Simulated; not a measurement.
# Nd2Sr2Si2, r2SCAN: a self-consistent calculation at fixed positions

Program: an electronic-structure code (development build), plane waves with its own PAW datasets. The cell is a known structure type with other elements put in, at an estimated volume. It was generated, and needn't be a real material.

## Input

Lengths are in Å, energies in eV and positions fractional. Keys for the starting density, mixing and convergence are left out.

```yaml
crystal:
  lattice:
    - [2.387105, 4.134582, 0.0]
    - [-2.387105, 4.134582, 0.0]
    - [0.0, 0.0, 8.26528]
  atoms:
    - { symbol: Nd, position: [0.0, 0.0, 0.0] }
    - { symbol: Nd, position: [0.0, 0.0, 0.5] }
    - { symbol: Sr, position: [0.3333, 0.3334, 0.25] }
    - { symbol: Sr, position: [0.6666, 0.6667, 0.75] }
    - { symbol: Si, position: [0.3333, 0.3334, 0.75] }
    - { symbol: Si, position: [0.6666, 0.6667, 0.25] }
kpoints:
  mp_grid: { grid: [4, 4, 2], shift: [0.0, 0.0, 0.5] }
magnetization:
  spin_polarized: false
scf:
  occupations: { method: fermi_dirac }
  lower_state_search: standard
hamiltonian:
  pseudopotentials: { kind: paw }
  xc: r2scan
basis:
  ecutwfc: 500
```

## Result

- Free energy: -23073.1301 eV per cell, -3845.5217 eV per atom (its zero depends on the PAW datasets)
- Energy extrapolated to zero smearing: -23072.7598 eV per cell
- Valence electrons: 56
- k-points at the start of the run: 16 (the crystal's symmetry wasn't imposed)
- Spin: not polarised

Electrons near each atom are the smooth valence density's integral over a sphere (radii in Å: Nd 1.40, Sr 1.40, Si 1.40). The spheres may overlap, only waves up to 11 Å⁻¹ are summed, and the values aren't ionic charges.

| Atom | Electrons |
|---|---|
| Nd 1 | 11.52 |
| Nd 2 | 11.52 |
| Sr 3 | 8.30 |
| Sr 4 | 8.30 |
| Si 5 | 3.31 |
| Si 6 | 3.31 |

Long-wave Fourier components of the smooth valence density, as its integral over the cell times exp(-iG·r), in electrons:

| h k l | d, Å | Re | Im |
|---|---|---|---|
| 0 1 0 | 4.135 | 9.55 | 0.00 |
| 1 0 0 | 4.135 | 9.55 | 0.00 |
| 1 1 0 | 4.135 | 9.56 | 0.00 |
| 0 0 2 | 4.133 | 0.66 | 0.00 |
| 0 1 1 | 3.698 | -6.69 | 0.00 |
| 0 1 -1 | 3.698 | 6.69 | 0.00 |
| 1 0 1 | 3.698 | -6.69 | 0.00 |
| 1 0 -1 | 3.698 | 6.69 | 0.00 |
| 1 1 1 | 3.698 | 6.69 | 0.00 |
| 1 1 -1 | 3.698 | -6.69 | 0.00 |
| 0 1 2 | 2.923 | 18.0 | 0.00 |
| 0 1 -2 | 2.923 | 18.0 | 0.00 |
| 1 0 2 | 2.923 | 18.0 | 0.00 |
| 1 0 -2 | 2.923 | 18.0 | 0.00 |

This state isn't known to be the ground state.
